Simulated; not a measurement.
# F6CuPd, LDA with spin-orbit coupling: a self-consistent calculation at fixed positions

Program: an electronic-structure code (development build), plane waves with its own PAW datasets. The cell is a known structure type with other elements put in, at an estimated volume. It was generated, and needn't be a real material.

## Input

Lengths are in Å, energies in eV and positions fractional. Keys for the starting density, mixing and convergence are left out.

```yaml
crystal:
  lattice:
    - [4.897086, 0.0, 0.0]
    - [-2.448543, 4.241001, 0.0]
    - [-2.448543, 1.413667, 4.623957]
  atoms:
    - { symbol: F, position: [0.25, 0.083, 0.751] }
    - { symbol: F, position: [0.917, 0.416, 0.751] }
    - { symbol: F, position: [0.584, 0.75, 0.751] }
    - { symbol: F, position: [0.75, 0.917, 0.249] }
    - { symbol: F, position: [0.083, 0.584, 0.249] }
    - { symbol: F, position: [0.416, 0.25, 0.249] }
    - { symbol: Cu, position: [0.5, 0.5, 0.5], spin: 1, spin_axis: [1.0, 0.0, 0.0] }
    - { symbol: Pd, position: [0.0, 0.0, 0.0], spin: 1, spin_axis: [1.0, 0.0, 0.0] }
kpoints:
  mp_grid: { grid: [5, 5, 4], shift: [0.0, 0.0, 0.5] }
magnetization:
  noncollinear: true
  spin_orbit: true
scf:
  occupations: { method: gaussian, width: 0.2094 }
hamiltonian:
  pseudopotentials: { kind: paw_fr }
  xc: lda
basis:
  ecutwfc: 420
```

## Result

- Free energy: -18158.8962 eV per cell, -2269.8620 eV per atom (its zero depends on the PAW datasets)
- Energy extrapolated to zero smearing: -18158.8463 eV per cell
- Valence electrons: 79
- k-points at the start of the run: 50
- Spin: spinor wavefunctions
- Total spin moment of the cell: about (1.0, 0.0, 0.0) μB

Electrons near each atom are the smooth valence density's integral over a sphere (radii in Å: F 0.96, Cu 1.40, Pd 1.40). The spheres may overlap, only waves up to 11 Å⁻¹ are summed, and the values aren't ionic charges. The spin moments are the program's own, under a smooth weight round each atom that overlaps its neighbours', so an atom can show some of a neighbour's spin and they needn't add up to the total.

| Atom | Electrons | Spin moment (x, y, z), μB |
|---|---|---|
| F 1 | 6.62 | 0.07, 0.00, 0.00 |
| F 2 | 6.62 | 0.07, 0.00, 0.00 |
| F 3 | 6.62 | 0.07, 0.00, 0.00 |
| F 4 | 6.62 | 0.07, 0.00, 0.00 |
| F 5 | 6.62 | 0.07, 0.00, 0.00 |
| F 6 | 6.62 | 0.07, 0.00, 0.00 |
| Cu 7 | 18.75 | 0.67, 0.01, 0.00 |
| Pd 8 | 17.51 | 0.01, -0.01, 0.00 |

Long-wave Fourier components of the smooth valence density, as the integral over the cell of the density times exp(-iG·r), in electrons:

| h k l | d, Å | Re | Im |
|---|---|---|---|
| 0 0 1 | 4.624 | -1.86 | 0.00 |
| 0 1 0 | 4.056 | -2.31 | 0.00 |
| 1 0 0 | 4.056 | -2.31 | 0.00 |
| 1 -1 -1 | 4.056 | -2.31 | 0.00 |
| 0 1 1 | 3.618 | 28.1 | 0.00 |
| 1 0 -1 | 3.618 | 28.1 | 0.00 |
| 1 -1 0 | 3.618 | 28.1 | 0.00 |
| 0 1 -1 | 2.685 | 23.9 | 0.00 |
| 1 0 1 | 2.685 | 23.9 | 0.00 |
| 1 -1 -2 | 2.685 | 23.9 | 0.00 |
| 1 1 0 | 2.449 | 8.28 | 0.00 |
| 1 -2 -1 | 2.449 | 8.28 | 0.00 |
| 2 -1 -1 | 2.449 | 8.28 | 0.00 |
| 0 1 2 | 2.322 | -3.68 | 0.00 |

This state isn't known to be the ground state.
